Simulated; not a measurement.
# Tb4Sb4, a composed functional: a self-consistent calculation at fixed positions

Program: an electronic-structure code (development build), plane waves with its own PAW datasets. The cell is a crystal's, with a point defect. It was generated, and needn't be a real material.

## Input

Lengths are in Å, energies in eV and positions fractional. Keys for the starting density, mixing and convergence are left out.

```yaml
crystal:
  lattice:
    - [-3.029822, 3.127612, 6.15411]
    - [3.070938, -3.16434, 6.193031]
    - [3.056433, 3.152028, 0.001097]
  atoms:
    - { symbol: Tb, position: [0.005007, 0.989216, 0.00446] }
    - { symbol: Tb, position: [0.989656, 0.512862, 0.47173] }
    - { symbol: Tb, position: [0.488941, 0.008496, 0.545513] }
    - { symbol: Sb, position: [0.508461, 0.505328, 0.021504] }
    - { symbol: Sb, position: [0.25796, 0.256194, 0.006413] }
    - { symbol: Tb, position: [0.246556, 0.758395, 0.468831] }
    - { symbol: Sb, position: [0.752604, 0.252061, 0.492732] }
    - { symbol: Sb, position: [0.742282, 0.734814, 0.000606] }
kpoints:
  mp_grid: { grid: [3, 3, 4], shift: [0.5, 0.5, 0.0] }
magnetization:
  spin_polarized: false
scf:
  occupations: { method: fermi_dirac }
  lower_state_search: "off"
hamiltonian:
  pseudopotentials: { kind: paw }
  xc: { exchange: { rpbe: 0.26, rpw86: 0.74 }, correlation: lda }
basis:
  ecutwfc: 420
```

## Result

- Free energy: -66589.8110 eV per cell, -8323.7264 eV per atom (its zero depends on the PAW datasets)
- Energy extrapolated to zero smearing: -66589.2683 eV per cell
- Valence electrons: 136
- k-points at the start of the run: 19
- Spin: not polarised

Electrons near each atom are the smooth valence density's integral over a sphere (radii in Å: Tb 1.40, Sb 1.40). The spheres may overlap, only waves up to 11 Å⁻¹ are summed, and the values aren't ionic charges.

| Atom | Electrons |
|---|---|
| Tb 1 | 16.99 |
| Tb 2 | 16.96 |
| Tb 3 | 16.95 |
| Sb 4 | 13.14 |
| Sb 5 | 13.35 |
| Tb 6 | 17.11 |
| Sb 7 | 13.27 |
| Sb 8 | 13.37 |

Long-wave Fourier components of the smooth valence density, as its integral over the cell times exp(-iG·r), in electrons:

| h k l | d, Å | Re | Im |
|---|---|---|---|
| 0 1 0 | 7.175 | 2.57 | 5.53 |
| 1 0 0 | 7.114 | 2.93 | -3.46 |
| 1 1 0 | 6.173 | -0.09 | -2.13 |
| 0 0 1 | 4.388 | -5.25 | -4.32 |
| 1 -1 0 | 4.380 | -6.06 | -7.29 |
| 0 1 -1 | 3.786 | -0.85 | -8.96 |
| 1 0 1 | 3.778 | -0.79 | -2.45 |
| 1 2 0 | 3.738 | 7.45 | 5.10 |
| 2 1 0 | 3.712 | 6.84 | -0.98 |
| 0 1 1 | 3.703 | 3.63 | 5.29 |
| 1 0 -1 | 3.693 | 3.31 | 7.96 |
| 0 2 0 | 3.587 | 5.54 | -1.97 |
| 1 1 1 | 3.578 | 5.14 | -5.97 |
| 1 1 -1 | 3.576 | 5.23 | 5.46 |

This state isn't known to be the ground state.
